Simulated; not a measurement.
# As8Ge8, PBE: a self-consistent calculation at fixed positions

Program: an electronic-structure code (development build), plane waves with its own PAW datasets. The cell is strained, with displaced atoms. It was generated, and needn't be a real material.

## Input

Lengths are in Å, energies in eV and positions fractional. Keys for the starting density, mixing and convergence are left out.

```yaml
crystal:
  lattice:
    - [0.035804, 3.684148, 5.846115]
    - [5.5737, -1.846254, 2.959932]
    - [3.650881, 3.666739, -5.812218]
  atoms:
    - { symbol: As, position: [0.185242, 0.090284, 0.340478] }
    - { symbol: As, position: [0.188029, 0.103646, 0.826161] }
    - { symbol: As, position: [0.199185, 0.612393, 0.103745] }
    - { symbol: As, position: [0.20046, 0.580984, 0.589344] }
    - { symbol: As, position: [0.720738, 0.359489, 0.474142] }
    - { symbol: As, position: [0.727053, 0.324384, 0.970367] }
    - { symbol: As, position: [0.70605, 0.866294, 0.733704] }
    - { symbol: As, position: [0.705229, 0.856528, 0.227449] }
    - { symbol: Ge, position: [0.018497, 0.007363, 0.011042] }
    - { symbol: Ge, position: [0.003956, 0.994595, 0.506886] }
    - { symbol: Ge, position: [0.008761, 0.468619, 0.7508] }
    - { symbol: Ge, position: [0.999838, 0.481984, 0.267434] }
    - { symbol: Ge, position: [0.492492, 0.248088, 0.124768] }
    - { symbol: Ge, position: [0.525314, 0.240273, 0.631152] }
    - { symbol: Ge, position: [0.511787, 0.756853, 0.353367] }
    - { symbol: Ge, position: [0.493352, 0.756615, 0.878272] }
kpoints:
  mp_grid: { grid: [3, 3, 3], shift: [0.5, 0.5, 0.5] }
magnetization:
  spin_polarized: false
scf:
  occupations: { method: fermi_dirac }
  lower_state_search: "off"
hamiltonian:
  pseudopotentials: { kind: paw }
  xc: pbe
basis:
  ecutwfc: 420
```

## Result

- Free energy: -73206.2699 eV per cell, -4575.3919 eV per atom (its zero depends on the PAW datasets)
- Energy extrapolated to zero smearing: -73206.1902 eV per cell
- Valence electrons: 232
- k-points at the start of the run: 14
- Spin: not polarised

Electrons near each atom are the smooth valence density's integral over a sphere (radii in Å: As 1.40, Ge 1.40). The spheres may overlap, only waves up to 11 Å⁻¹ are summed, and the values aren't ionic charges.

| Atom | Electrons |
|---|---|
| As 1 | 14.22 |
| As 2 | 14.28 |
| As 3 | 14.06 |
| As 4 | 14.11 |
| As 5 | 14.16 |
| As 6 | 14.14 |
| As 7 | 14.06 |
| As 8 | 14.31 |
| Ge 9 | 13.13 |
| Ge 10 | 13.09 |
| Ge 11 | 13.02 |
| Ge 12 | 12.97 |
| Ge 13 | 12.84 |
| Ge 14 | 12.98 |
| Ge 15 | 13.12 |
| Ge 16 | 12.85 |

Long-wave Fourier components of the smooth valence density, as its integral over the cell times exp(-iG·r), in electrons:

| h k l | d, Å | Re | Im |
|---|---|---|---|
| 0 0 1 | 7.202 | -0.80 | -1.25 |
| 0 1 0 | 6.389 | 5.07 | -5.96 |
| 1 0 0 | 6.231 | 7.05 | 1.42 |
| 1 0 -1 | 5.933 | -2.72 | -2.23 |
| 1 1 0 | 5.071 | 1.07 | -5.23 |
| 1 1 -1 | 4.854 | 3.74 | -0.91 |
| 0 1 1 | 4.828 | 10.2 | 1.51 |
| 0 1 -1 | 4.732 | -2.17 | -0.27 |
| 1 -1 0 | 4.029 | -5.08 | 8.15 |
| 1 0 1 | 4.027 | -3.94 | -1.02 |
| 1 -1 -1 | 3.972 | 0.93 | 3.73 |
| 1 0 -2 | 3.790 | 7.73 | -0.09 |
| 1 1 1 | 3.678 | 0.65 | -0.70 |
| 0 0 2 | 3.601 | -7.06 | 0.35 |

This state isn't known to be the ground state.
